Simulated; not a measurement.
# Zr4P6O4, PBE: a self-consistent calculation at fixed positions

Program: an electronic-structure code (development build), plane waves with its own PAW datasets. The cell is a known structure type with other elements put in, then strained and with its atoms displaced. It was generated, and needn't be a real material.

## Input

Lengths are in Å, energies in eV and positions fractional. Keys for the starting density, mixing and convergence are left out.

```yaml
crystal:
  lattice:
    - [5.767973, -0.022843, 0.016538]
    - [-0.061967, 6.044409, 0.005544]
    - [-2.585835, -2.335423, 6.65228]
  atoms:
    - { symbol: Zr, position: [0.574557, 0.676167, 0.656562] }
    - { symbol: Zr, position: [0.420581, 0.31182, 0.314965] }
    - { symbol: Zr, position: [0.922401, 0.800604, 0.315572] }
    - { symbol: Zr, position: [0.070606, 0.19445, 0.690602] }
    - { symbol: P, position: [0.87934, 0.749867, 0.000239] }
    - { symbol: P, position: [0.110485, 0.246433, 0.99492] }
    - { symbol: P, position: [0.440238, 0.033997, 0.792576] }
    - { symbol: P, position: [0.574701, 0.973529, 0.2141] }
    - { symbol: P, position: [0.340586, 0.532836, 0.805875] }
    - { symbol: P, position: [0.65716, 0.467261, 0.198765] }
    - { symbol: O, position: [0.753152, 0.355225, 0.597639] }
    - { symbol: O, position: [0.241688, 0.626259, 0.397287] }
    - { symbol: O, position: [0.847082, 0.850932, 0.595507] }
    - { symbol: O, position: [0.164985, 0.128864, 0.401388] }
kpoints:
  mp_grid: { grid: [4, 3, 3], shift: [0.5, 0.5, 0.5] }
magnetization:
  spin_polarized: false
scf:
  occupations: { method: cold, width: 0.0249 }
  lower_state_search: "off"
hamiltonian:
  pseudopotentials: { kind: paw }
  xc: pbe
basis:
  ecutwfc: 420
```

## Result

- Free energy: -23533.4607 eV per cell, -1680.9615 eV per atom (its zero depends on the PAW datasets)
- Energy extrapolated to zero smearing: -23533.4608 eV per cell
- Valence electrons: 102
- k-points at the start of the run: 18
- Spin: not polarised

Electrons near each atom are the smooth valence density's integral over a sphere (radii in Å: Zr 1.40, P 1.39, O 0.95). The spheres may overlap, only waves up to 11 Å⁻¹ are summed, and the values aren't ionic charges.

| Atom | Electrons |
|---|---|
| Zr 1 | 10.59 |
| Zr 2 | 10.80 |
| Zr 3 | 10.83 |
| Zr 4 | 10.83 |
| P 5 | 4.55 |
| P 6 | 4.78 |
| P 7 | 4.51 |
| P 8 | 4.68 |
| P 9 | 4.60 |
| P 10 | 4.84 |
| O 11 | 5.64 |
| O 12 | 5.66 |
| O 13 | 5.64 |
| O 14 | 5.59 |

Long-wave Fourier components of the smooth valence density, as its integral over the cell times exp(-iG·r), in electrons:

| h k l | d, Å | Re | Im |
|---|---|---|---|
| 0 0 1 | 6.662 | -23.1 | -0.95 |
| 0 1 0 | 5.703 | -1.73 | -0.42 |
| 1 0 0 | 5.375 | 1.44 | 0.32 |
| 0 1 -1 | 5.282 | -0.58 | -1.65 |
| 1 0 -1 | 5.206 | 1.75 | -1.72 |
| 1 -1 0 | 4.199 | 27.9 | -0.72 |
| 1 1 -1 | 4.122 | -30.7 | -0.66 |
| 0 1 1 | 3.760 | 2.02 | -1.22 |
| 1 1 0 | 3.676 | -3.34 | 0.56 |
| 1 -1 -1 | 3.617 | 7.77 | 0.72 |
| 1 0 1 | 3.595 | -6.26 | 0.22 |
| 1 -1 1 | 3.491 | -23.0 | -0.08 |
| 1 0 -2 | 3.445 | -12.2 | -0.11 |
| 0 1 -2 | 3.410 | -1.59 | 1.27 |

This state isn't known to be the ground state.
